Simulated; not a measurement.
# Ni6C2, PBE0: a self-consistent calculation at fixed positions

Program: an electronic-structure code (development build), plane waves with its own PAW datasets. The cell is strained, with displaced atoms. It was generated, and needn't be a real material.

## Input

Lengths are in Å, energies in eV and positions fractional. Keys for the starting density, mixing and convergence are left out.

```yaml
crystal:
  lattice:
    - [4.686263, 0.078863, 0.030525]
    - [-2.274834, 3.732683, 0.006519]
    - [-2.291492, 1.24173, 4.285058]
  atoms:
    - { symbol: Ni, position: [0.578738, 0.754555, 0.756543] }
    - { symbol: Ni, position: [0.24463, 0.093391, 0.748311] }
    - { symbol: Ni, position: [0.901658, 0.413819, 0.754757] }
    - { symbol: Ni, position: [0.428215, 0.264375, 0.237725] }
    - { symbol: Ni, position: [0.746114, 0.871289, 0.279775] }
    - { symbol: Ni, position: [0.110014, 0.577201, 0.224149] }
    - { symbol: C, position: [0.968244, 0.020294, 0.984684] }
    - { symbol: C, position: [0.504592, 0.49134, 0.493903] }
kpoints:
  mp_grid: { grid: [3, 3, 3], shift: [0, 0, 0] }
magnetization:
  spin_polarized: false
scf:
  occupations: { method: fermi_dirac, width: 0.0663 }
hamiltonian:
  pseudopotentials: { kind: paw }
  xc: pbe0
basis:
  ecutwfc: 420
```

## Result

The hybrid ran on the mesh above. Its free energy and density were then corrected to a 5×5×4 mesh, by adding the change that a PBE run showed between the two meshes.

- Free energy: -35526.4061 eV per cell, -4440.8008 eV per atom (its zero depends on the PAW datasets)
- Valence electrons: 116
- k-points at the start of the run: 14
- Spin: not polarised

Electrons near each atom are the smooth valence density's integral over a sphere (radii in Å: Ni 1.38, C 1.06). The spheres may overlap, only waves up to 11 Å⁻¹ are summed, and the values aren't ionic charges.

| Atom | Electrons |
|---|---|
| Ni 1 | 18.46 |
| Ni 2 | 18.37 |
| Ni 3 | 18.80 |
| Ni 4 | 18.46 |
| Ni 5 | 18.76 |
| Ni 6 | 18.29 |
| C 7 | 4.34 |
| C 8 | 4.63 |

Long-wave Fourier components of the smooth valence density, as its integral over the cell times exp(-iG·r), in electrons:

| h k l | d, Å | Re | Im |
|---|---|---|---|
| 0 0 1 | 4.293 | 1.74 | 0.67 |
| 1 0 0 | 3.876 | -2.87 | 0.34 |
| 1 -1 -1 | 3.743 | -4.66 | 2.26 |
| 0 1 0 | 3.608 | -4.17 | 1.34 |
| 1 0 -1 | 3.398 | 7.79 | -5.76 |
| 1 -1 0 | 3.355 | 8.95 | 1.48 |
| 0 1 1 | 3.269 | 4.10 | 2.86 |
| 1 0 1 | 2.539 | 2.43 | -1.21 |
| 1 -1 -2 | 2.481 | 5.14 | -5.75 |
| 0 1 -1 | 2.435 | -3.51 | -5.22 |
| 2 -1 -1 | 2.342 | -42.9 | 3.09 |
| 1 1 0 | 2.248 | -30.3 | -1.04 |
| 1 -2 -1 | 2.183 | -19.5 | 1.04 |
| 1 -1 1 | 2.157 | -2.72 | -2.99 |

This state isn't known to be the ground state.
